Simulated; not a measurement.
# Sr2MoMgO6, r2SCAN +U: a self-consistent calculation at fixed positions

Program: an electronic-structure code (development build), plane waves with its own PAW datasets. The cell is disordered. It was generated, and needn't be a real material.

## Input

Lengths are in Å, energies in eV and positions fractional. Keys for the starting density, mixing and convergence are left out.

```yaml
crystal:
  lattice:
    - [5.087049, 0.227986, 0.364147]
    - [0.194182, 5.184971, -0.257588]
    - [-0.896806, 0.867032, 4.991286]
  atoms:
    - { symbol: Sr, position: [0.681094, 0.409012, 0.485317] }
    - { symbol: Sr, position: [0.895116, 0.716778, 0.97111] }
    - { symbol: Mo, position: [0.38729, 0.364533, 0.960596] }
    - { symbol: Mg, position: [0.198477, 0.810162, 0.473063] }
    - { symbol: O, position: [0.801785, 0.973387, 0.336174] }
    - { symbol: O, position: [0.167681, 0.372399, 0.481443] }
    - { symbol: O, position: [0.808543, 0.18561, 0.001514] }
    - { symbol: O, position: [0.178802, 0.046271, 0.792932] }
    - { symbol: O, position: [0.472977, 0.046889, 0.292461] }
    - { symbol: O, position: [0.498466, 0.037441, 0.735173] }
kpoints:
  mp_grid: { grid: [4, 4, 4], shift: [0.5, 0.5, 0.0] }
magnetization:
  spin_polarized: false
scf:
  occupations: { method: fermi_dirac }
  lower_state_search: "off"
hamiltonian:
  pseudopotentials: { kind: paw }
  xc: r2scan
  hubbard:
    projectors: all-electron-ortho-atomic
    sites: [{ species: Mo, l: d, u_eff: 1.97 }]
basis:
  ecutwfc: 500
```

## Result

- Free energy: -17402.8967 eV per cell, -1740.2897 eV per atom (its zero depends on the PAW datasets)
- Energy extrapolated to zero smearing: -17402.8426 eV per cell
- Valence electrons: 80
- k-points at the start of the run: 32
- Spin: not polarised

Electrons near each atom are the smooth valence density's integral over a sphere (radii in Å: Sr 1.40, Mo 1.40, Mg 1.40, O 0.95). The spheres may overlap, only waves up to 11 Å⁻¹ are summed, and the values aren't ionic charges.

| Atom | Electrons |
|---|---|
| Sr 1 | 8.22 |
| Sr 2 | 8.19 |
| Mo 3 | 12.42 |
| Mg 4 | 9.09 |
| O 5 | 5.55 |
| O 6 | 5.51 |
| O 7 | 5.53 |
| O 8 | 5.53 |
| O 9 | 5.54 |
| O 10 | 5.53 |

Eigenvalues of the Hubbard occupation matrices (for one spin):

- Mo 3 4d: 0.20 0.26 0.33 0.84 0.86

Long-wave Fourier components of the smooth valence density, as its integral over the cell times exp(-iG·r), in electrons:

| h k l | d, Å | Re | Im |
|---|---|---|---|
| 0 1 0 | 5.140 | 7.62 | -9.96 |
| 0 0 1 | 5.082 | -1.07 | 2.00 |
| 1 0 0 | 5.060 | -4.96 | -4.56 |
| 0 1 1 | 3.857 | 0.45 | -7.11 |
| 1 0 -1 | 3.794 | -8.68 | 6.24 |
| 1 1 0 | 3.781 | 0.35 | 12.8 |
| 1 -1 0 | 3.454 | -1.07 | -10.8 |
| 0 1 -1 | 3.412 | -5.07 | -5.60 |
| 1 0 1 | 3.408 | 5.25 | 4.43 |
| 1 -1 -1 | 3.088 | 6.21 | -3.28 |
| 1 1 1 | 3.048 | 0.75 | 7.19 |
| 1 1 -1 | 3.019 | -8.91 | 10.1 |
| 1 -1 1 | 2.671 | 15.9 | 3.77 |
| 0 2 0 | 2.570 | 3.39 | 9.39 |

This state isn't known to be the ground state.
